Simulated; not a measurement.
# ErCrO3, PBE: a self-consistent calculation at fixed positions

Program: an electronic-structure code (development build), plane waves with its own PAW datasets. The cell is a known structure type with other elements put in, at an estimated volume. It was generated, and needn't be a real material.

## Input

Lengths are in Å, energies in eV and positions fractional. Keys for the starting density, mixing and convergence are left out.

```yaml
crystal:
  lattice:
    - [3.714826, 0.0, 0.0]
    - [0.0, 3.714826, 0.0]
    - [0.0, 0.0, 3.714826]
  atoms:
    - { symbol: Er, position: [0.0, 0.0, 0.0], spin: 3, spin_axis: [0.0, 0.0, 1.0] }
    - { symbol: Cr, position: [0.5, 0.5, 0.5], spin: -3, spin_axis: [0.0, 0.0, 1.0] }
    - { symbol: O, position: [0.5, 0.5, 0.0] }
    - { symbol: O, position: [0.0, 0.5, 0.5] }
    - { symbol: O, position: [0.5, 0.0, 0.5] }
kpoints:
  mp_grid: { grid: [5, 5, 5], shift: [0.0, 0.0, 0.0] }
magnetization:
  noncollinear: true
  spin_orbit: false
scf:
  occupations: { method: fermi_dirac }
hamiltonian:
  pseudopotentials: { kind: paw }
  xc: pbe
basis:
  ecutwfc: 420
```

## Result

- Free energy: -17172.1564 eV per cell, -3434.4313 eV per atom (its zero depends on the PAW datasets)
- Energy extrapolated to zero smearing: -17172.0773 eV per cell
- Valence electrons: 54
- k-points at the start of the run: 125 (the crystal's symmetry wasn't imposed)
- Spin: spinor wavefunctions
- Total spin moment of the cell: about (0.0, 0.0, 0.0) μB

Electrons near each atom are the smooth valence density's integral over a sphere (radii in Å: Er 1.40, Cr 1.40, O 0.95). The spheres may overlap, only waves up to 11 Å⁻¹ are summed, and the values aren't ionic charges. The spin moments are the program's own, under a smooth weight round each atom that overlaps its neighbours', so an atom can show some of a neighbour's spin and they needn't add up to the total.

| Atom | Electrons | Spin moment (x, y, z), μB |
|---|---|---|
| Er 1 | 19.86 | 0.00, 0.00, 2.44 |
| Cr 2 | 15.44 | 0.00, 0.00, -2.09 |
| O 3 | 5.81 | 0.00, 0.00, -0.34 |
| O 4 | 5.81 | 0.00, 0.00, -0.34 |
| O 5 | 5.81 | 0.00, 0.00, -0.34 |

Long-wave Fourier components of the smooth valence density, as the integral over the cell of the density times exp(-iG·r), in electrons:

| h k l | d, Å | Re | Im |
|---|---|---|---|
| 0 0 1 | 3.715 | 0.83 | 0.00 |
| 0 1 0 | 3.715 | 0.83 | 0.00 |
| 1 0 0 | 3.715 | 0.83 | 0.00 |
| 0 1 1 | 2.627 | 17.6 | 0.00 |
| 0 1 -1 | 2.627 | 17.6 | 0.00 |
| 1 0 1 | 2.627 | 17.6 | 0.00 |
| 1 0 -1 | 2.627 | 17.6 | 0.00 |
| 1 1 0 | 2.627 | 17.6 | 0.00 |
| 1 -1 0 | 2.627 | 17.6 | 0.00 |
| 1 1 1 | 2.145 | 14.0 | 0.00 |
| 1 1 -1 | 2.145 | 14.0 | 0.00 |
| 1 -1 1 | 2.145 | 14.0 | 0.00 |
| 1 -1 -1 | 2.145 | 14.0 | 0.00 |
| 0 0 2 | 1.857 | 23.6 | 0.00 |

This state isn't known to be the ground state. An open f shell has many self-consistent states, and a run often ends in a higher one.
